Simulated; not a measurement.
# Ag5Cd5GeO4Ca2, PBE: a self-consistent calculation at fixed positions

Program: an electronic-structure code (development build), plane waves with its own PAW datasets. The cell is a stack of two films. It was generated, and needn't be a real material.

## Input

Lengths are in Å, energies in eV and positions fractional. Keys for the starting density, mixing and convergence are left out.

```yaml
crystal:
  lattice:
    - [3.409324, -0.023378, 0.047211]
    - [-0.027965, 4.165469, -0.027219]
    - [0.250927, -0.120941, 18.177442]
  atoms:
    - { symbol: Ag, position: [0.888019, 0.34317, 0.066782] }
    - { symbol: Ag, position: [0.900333, 0.871159, 0.200754] }
    - { symbol: Ag, position: [0.87963, 0.34388, 0.337212] }
    - { symbol: Ag, position: [0.923508, 0.864013, 0.468848] }
    - { symbol: Ag, position: [0.897457, 0.349673, 0.604983] }
    - { symbol: Cd, position: [0.381272, 0.855607, 0.064802] }
    - { symbol: Cd, position: [0.405666, 0.330924, 0.201313] }
    - { symbol: Cd, position: [0.427595, 0.848339, 0.334216] }
    - { symbol: Cd, position: [0.409292, 0.372007, 0.465171] }
    - { symbol: Cd, position: [0.395909, 0.879773, 0.601741] }
    - { symbol: Ge, position: [0.804285, 0.062492, 0.72178] }
    - { symbol: O, position: [0.36195, 0.572207, 0.911595] }
    - { symbol: O, position: [0.859341, 0.065825, 0.812636] }
    - { symbol: O, position: [0.841755, 0.58234, 0.715971] }
    - { symbol: O, position: [0.353109, 0.073112, 0.719777] }
    - { symbol: Ca, position: [0.349704, 0.571356, 0.810627] }
    - { symbol: Ca, position: [0.809284, 0.078318, 0.922328] }
kpoints:
  mp_grid: { grid: [5, 4, 1], shift: [0.5, 0.0, 0.0] }
magnetization:
  spin_polarized: false
scf:
  occupations: { method: fermi_dirac }
  lower_state_search: "off"
hamiltonian:
  pseudopotentials: { kind: paw }
  xc: pbe
basis:
  ecutwfc: 420
```

## Result

- Free energy: -89421.4441 eV per cell, -5260.0849 eV per atom (its zero depends on the PAW datasets)
- Energy extrapolated to zero smearing: -89421.3818 eV per cell
- Valence electrons: 253
- k-points at the start of the run: 11
- Spin: not polarised

Electrons near each atom are the smooth valence density's integral over a sphere (radii in Å: Ag 1.40, Cd 1.40, Ge 1.40, O 0.95, Ca 1.40). The spheres may overlap, only waves up to 11 Å⁻¹ are summed, and the values aren't ionic charges.

| Atom | Electrons |
|---|---|
| Ag 1 | 18.19 |
| Ag 2 | 18.23 |
| Ag 3 | 18.25 |
| Ag 4 | 18.20 |
| Ag 5 | 18.33 |
| Cd 6 | 18.89 |
| Cd 7 | 18.94 |
| Cd 8 | 18.94 |
| Cd 9 | 18.92 |
| Cd 10 | 18.97 |
| Ge 11 | 15.80 |
| O 12 | 5.68 |
| O 13 | 5.91 |
| O 14 | 5.70 |
| O 15 | 6.08 |
| Ca 16 | 9.19 |
| Ca 17 | 8.73 |

Long-wave Fourier components of the smooth valence density, as its integral over the cell times exp(-iG·r), in electrons:

| h k l | d, Å | Re | Im |
|---|---|---|---|
| 0 0 1 | 18.171 | -26.3 | -22.3 |
| 0 0 2 | 9.085 | -5.01 | -22.6 |
| 0 0 3 | 6.057 | 3.07 | -13.0 |
| 0 0 4 | 4.543 | -4.98 | -8.06 |
| 0 1 0 | 4.165 | 16.7 | -8.01 |
| 0 1 -1 | 4.071 | -1.69 | -7.03 |
| 0 1 1 | 4.048 | 1.27 | 7.24 |
| 0 1 -2 | 3.805 | -4.34 | 13.1 |
| 0 1 2 | 3.768 | -12.4 | -4.33 |
| 0 0 5 | 3.634 | 1.53 | -14.7 |
| 0 1 -3 | 3.453 | 8.01 | 1.02 |
| 0 1 3 | 3.411 | 6.23 | -3.54 |
| 1 0 0 | 3.408 | -3.33 | 10.4 |
| 1 0 1 | 3.366 | -7.14 | 4.64 |

This state isn't known to be the ground state.
